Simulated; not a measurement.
# MoBr, a composed functional: a self-consistent calculation at fixed positions

Program: an electronic-structure code (development build), plane waves with its own PAW datasets. The cell is a known structure type with other elements put in, at an estimated volume. It was generated, and needn't be a real material.

## Input

Lengths are in Å, energies in eV and positions fractional. Keys for the starting density, mixing and convergence are left out.

```yaml
crystal:
  lattice:
    - [0.0, 2.96859234, 2.96859234]
    - [2.96859234, 0.0, 2.96859234]
    - [2.96859234, 2.96859234, 0.0]
  atoms:
    - { symbol: Mo, position: [0.0, 0.0, 0.0] }
    - { symbol: Br, position: [0.5, 0.5, 0.5] }
kpoints:
  mp_grid: { grid: [5, 5, 5], shift: [0.0, 0.0, 0.0] }
magnetization:
  spin_polarized: false
scf:
  occupations: { method: fermi_dirac, width: 0.0542 }
  lower_state_search: "off"
hamiltonian:
  pseudopotentials: { kind: paw }
  xc: { exchange: rpbe, correlation: pbe }
basis:
  ecutwfc: 420
```

## Result

- Free energy: -7748.4995 eV per cell, -3874.2498 eV per atom (its zero depends on the PAW datasets)
- Energy extrapolated to zero smearing: -7748.4510 eV per cell
- Valence electrons: 21
- k-points at the start of the run: 10
- Spin: not polarised

Electrons near each atom are the smooth valence density's integral over a sphere (radii in Å: Mo 1.40, Br 1.40). The spheres may overlap, only waves up to 11 Å⁻¹ are summed, and the values aren't ionic charges.

| Atom | Electrons |
|---|---|
| Mo 1 | 12.19 |
| Br 2 | 6.05 |

Long-wave Fourier components of the smooth valence density, as its integral over the cell times exp(-iG·r), in electrons:

| h k l | d, Å | Re | Im |
|---|---|---|---|
| 0 0 1 | 3.428 | 5.26 | 0.00 |
| 0 1 0 | 3.428 | 5.26 | 0.00 |
| 1 0 0 | 3.428 | 5.26 | 0.00 |
| 1 1 1 | 3.428 | 5.26 | 0.00 |
| 0 1 1 | 2.969 | 10.3 | 0.00 |
| 1 0 1 | 2.969 | 10.3 | 0.00 |
| 1 1 0 | 2.969 | 10.3 | 0.00 |
| 0 1 -1 | 2.099 | 5.85 | 0.00 |
| 1 0 -1 | 2.099 | 5.85 | 0.00 |
| 1 1 2 | 2.099 | 5.85 | 0.00 |
| 1 2 1 | 2.099 | 5.85 | 0.00 |
| 1 -1 0 | 2.099 | 5.85 | 0.00 |
| 2 1 1 | 2.099 | 5.85 | 0.00 |
| 0 1 2 | 1.790 | 3.26 | 0.00 |

This state isn't known to be the ground state.
